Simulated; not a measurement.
# I6Cu4K2, r2SCAN: a self-consistent calculation at fixed positions

Program: an electronic-structure code (development build), plane waves with its own PAW datasets. The cell is a known structure type with other elements put in, then strained and with its atoms displaced. It was generated, and needn't be a real material.

## Input

Lengths are in Å, energies in eV and positions fractional. Keys for the starting density, mixing and convergence are left out.

```yaml
crystal:
  lattice:
    - [4.901875, 6.115079, -0.024087]
    - [5.18473, -6.341092, 0.010774]
    - [0.007695, 0.016101, -5.971197]
  atoms:
    - { symbol: I, position: [0.588522, 0.84192, 0.745058] }
    - { symbol: I, position: [0.401889, 0.165823, 0.246208] }
    - { symbol: I, position: [0.822754, 0.586559, 0.238195] }
    - { symbol: I, position: [0.160301, 0.417644, 0.74215] }
    - { symbol: I, position: [0.125258, 0.898299, 0.769282] }
    - { symbol: I, position: [0.889678, 0.1265, 0.244558] }
    - { symbol: Cu, position: [0.856969, 0.852499, 0.995208] }
    - { symbol: Cu, position: [0.141872, 0.148185, 0.515034] }
    - { symbol: Cu, position: [0.147766, 0.141211, 0.001884] }
    - { symbol: Cu, position: [0.840869, 0.851557, 0.49777] }
    - { symbol: K, position: [0.680129, 0.328173, 0.743846] }
    - { symbol: K, position: [0.343647, 0.678924, 0.249703] }
kpoints:
  mp_grid: { grid: [3, 3, 3], shift: [0.0, 0.0, 0.5] }
magnetization:
  spin_polarized: false
scf:
  occupations: { method: fermi_dirac }
  lower_state_search: "off"
hamiltonian:
  pseudopotentials: { kind: paw }
  xc: r2scan
basis:
  ecutwfc: 500
```

## Result

- Free energy: -74785.3372 eV per cell, -6232.1114 eV per atom (its zero depends on the PAW datasets)
- Energy extrapolated to zero smearing: -74785.3372 eV per cell
- Valence electrons: 196
- k-points at the start of the run: 14
- Spin: not polarised

Electrons near each atom are the smooth valence density's integral over a sphere (radii in Å: I 1.40, Cu 1.40, K 1.40). The spheres may overlap, only waves up to 11 Å⁻¹ are summed, and the values aren't ionic charges.

| Atom | Electrons |
|---|---|
| I 1 | 15.22 |
| I 2 | 15.24 |
| I 3 | 15.17 |
| I 4 | 15.16 |
| I 5 | 15.30 |
| I 6 | 15.28 |
| Cu 7 | 18.63 |
| Cu 8 | 18.65 |
| Cu 9 | 18.82 |
| Cu 10 | 18.53 |
| K 11 | 7.77 |
| K 12 | 7.76 |

Long-wave Fourier components of the smooth valence density, as its integral over the cell times exp(-iG·r), in electrons:

| h k l | d, Å | Re | Im |
|---|---|---|---|
| 0 1 0 | 8.011 | 49.8 | -1.28 |
| 1 0 0 | 7.665 | 47.7 | 0.35 |
| 1 -1 0 | 6.223 | 67.4 | 1.31 |
| 0 0 1 | 5.971 | 2.32 | 1.65 |
| 1 1 0 | 5.039 | -26.9 | -6.48 |
| 0 1 -1 | 4.791 | 16.3 | -0.93 |
| 0 1 1 | 4.785 | -12.0 | 3.81 |
| 1 0 1 | 4.723 | 18.6 | 0.39 |
| 1 0 -1 | 4.698 | -13.1 | -3.36 |
| 1 -1 1 | 4.321 | -14.9 | -7.41 |
| 1 -1 -1 | 4.297 | 16.2 | -4.85 |
| 0 2 0 | 4.006 | -20.0 | -0.32 |
| 1 -2 0 | 3.899 | 46.1 | -1.31 |
| 1 1 1 | 3.857 | 2.15 | -1.24 |

This state isn't known to be the ground state.
